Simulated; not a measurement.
# Cu2ZnSnS4, a composed functional: a self-consistent calculation at fixed positions

Program: an electronic-structure code (development build), plane waves with its own PAW datasets. The cell is strained, with displaced atoms. It was generated, and needn't be a real material.

## Input

Lengths are in Å, energies in eV and positions fractional. Keys for the starting density, mixing and convergence are left out.

```yaml
crystal:
  lattice:
    - [0.046385, 5.380522, 0.097933]
    - [5.613629, 0.046385, -0.064798]
    - [2.894693, 2.61569, -5.424992]
  atoms:
    - { symbol: Cu, position: [0.025174, 0.014222, 0.987061] }
    - { symbol: Cu, position: [0.731383, 0.263633, 0.494773] }
    - { symbol: Zn, position: [0.255344, 0.738322, 0.500938] }
    - { symbol: Sn, position: [0.523165, 0.531934, 0.007949] }
    - { symbol: S, position: [0.379464, 0.885154, 0.771393] }
    - { symbol: S, position: [0.098157, 0.105455, 0.266811] }
    - { symbol: S, position: [0.882213, 0.407634, 0.771091] }
    - { symbol: S, position: [0.614549, 0.641527, 0.253035] }
kpoints:
  mp_grid: { grid: [2, 2, 2], shift: [0, 0, 0] }
magnetization:
  spin_polarized: false
scf:
  occupations: { method: fermi_dirac }
hamiltonian:
  pseudopotentials: { kind: paw }
  xc:
    exchange: pbe
    correlation: pbe
    exx: { coeff: 0.112, omega: 0.174 }
basis:
  ecutwfc: 420
```

## Result

The hybrid ran on the mesh above. Its free energy and density were then corrected to a 4×4×4 mesh, by adding the change that a PBE run showed between the two meshes.

- Free energy: -26206.3133 eV per cell, -3275.7892 eV per atom (its zero depends on the PAW datasets)
- Valence electrons: 88
- k-points at the start of the run: 8
- Spin: not polarised

Electrons near each atom are the smooth valence density's integral over a sphere (radii in Å: Cu 1.40, Zn 1.40, Sn 1.40, S 1.32). The spheres may overlap, only waves up to 11 Å⁻¹ are summed, and the values aren't ionic charges.

| Atom | Electrons |
|---|---|
| Cu 1 | 18.66 |
| Cu 2 | 18.52 |
| Zn 3 | 11.43 |
| Sn 4 | 12.60 |
| S 5 | 5.54 |
| S 6 | 5.34 |
| S 7 | 5.49 |
| S 8 | 5.63 |

Long-wave Fourier components of the smooth valence density, as its integral over the cell times exp(-iG·r), in electrons:

| h k l | d, Å | Re | Im |
|---|---|---|---|
| 0 0 1 | 5.438 | 1.51 | 0.27 |
| 0 1 1 | 5.036 | 7.84 | 8.61 |
| 0 1 0 | 4.939 | 4.40 | -4.92 |
| 1 0 0 | 4.892 | 4.06 | 5.87 |
| 1 0 1 | 4.752 | 9.27 | -5.87 |
| 1 1 1 | 3.917 | -1.05 | -10.5 |
| 1 -1 0 | 3.849 | 0.48 | -2.75 |
| 1 -1 -1 | 3.207 | 44.4 | 11.9 |
| 1 1 0 | 3.193 | 45.9 | -17.2 |
| 1 1 2 | 3.163 | 48.4 | 7.76 |
| 1 -1 1 | 3.080 | 45.9 | -8.24 |
| 0 1 2 | 3.079 | 6.18 | -3.24 |
| 1 0 -1 | 3.058 | 7.20 | -8.71 |
| 0 1 -1 | 3.012 | 8.49 | 5.69 |

This state isn't known to be the ground state.
